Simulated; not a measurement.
# Ca2F4, PBE: a self-consistent calculation at fixed positions

Program: an electronic-structure code (development build), plane waves with its own PAW datasets. The cell is disordered. It was generated, and needn't be a real material.

## Input

Lengths are in Å, energies in eV and positions fractional. Keys for the starting density, mixing and convergence are left out.

```yaml
crystal:
  lattice:
    - [4.629481, 1.004033, -0.417796]
    - [-0.28856, 5.300358, -0.506075]
    - [-0.319321, 0.349202, 3.512943]
  atoms:
    - { symbol: Ca, position: [0.064444, 0.536094, 0.738518] }
    - { symbol: Ca, position: [0.519977, 0.997295, 0.805606] }
    - { symbol: F, position: [0.705916, 0.457126, 0.17608] }
    - { symbol: F, position: [0.965885, 0.890302, 0.276379] }
    - { symbol: F, position: [0.317331, 0.745111, 0.27953] }
    - { symbol: F, position: [0.058211, 0.130171, 0.057202] }
kpoints:
  mp_grid: { grid: [4, 4, 5], shift: [0.0, 0.5, 0.5] }
magnetization:
  spin_polarized: false
scf:
  occupations: { method: fermi_dirac }
  lower_state_search: "off"
hamiltonian:
  pseudopotentials: { kind: paw }
  xc: pbe
basis:
  ecutwfc: 420
```

## Result

- Free energy: -6868.7992 eV per cell, -1144.7999 eV per atom (its zero depends on the PAW datasets)
- Energy extrapolated to zero smearing: -6868.7988 eV per cell
- Valence electrons: 48
- k-points at the start of the run: 40
- Spin: not polarised

Electrons near each atom are the smooth valence density's integral over a sphere (radii in Å: Ca 1.40, F 0.96). The spheres may overlap, only waves up to 11 Å⁻¹ are summed, and the values aren't ionic charges.

| Atom | Electrons |
|---|---|
| Ca 1 | 8.38 |
| Ca 2 | 8.32 |
| F 3 | 6.67 |
| F 4 | 6.80 |
| F 5 | 6.76 |
| F 6 | 6.74 |

Long-wave Fourier components of the smooth valence density, as its integral over the cell times exp(-iG·r), in electrons:

| h k l | d, Å | Re | Im |
|---|---|---|---|
| 0 1 0 | 5.255 | 3.14 | 6.12 |
| 1 0 0 | 4.631 | 7.41 | -2.46 |
| 1 1 0 | 3.808 | 2.94 | -3.94 |
| 0 0 1 | 3.500 | 7.88 | -7.02 |
| 1 -1 0 | 3.216 | -6.55 | -1.33 |
| 1 0 -1 | 3.032 | -0.61 | 5.10 |
| 0 1 1 | 2.962 | 7.57 | -6.86 |
| 0 1 -1 | 2.867 | -2.14 | -5.44 |
| 1 1 -1 | 2.722 | 7.19 | 13.0 |
| 0 2 0 | 2.628 | 9.37 | 0.16 |
| 1 0 1 | 2.602 | 3.05 | -1.74 |
| 1 -1 -1 | 2.539 | 8.23 | 10.8 |
| 1 2 0 | 2.472 | -5.84 | 5.22 |
| 1 1 1 | 2.453 | -6.43 | -24.6 |

This state isn't known to be the ground state.
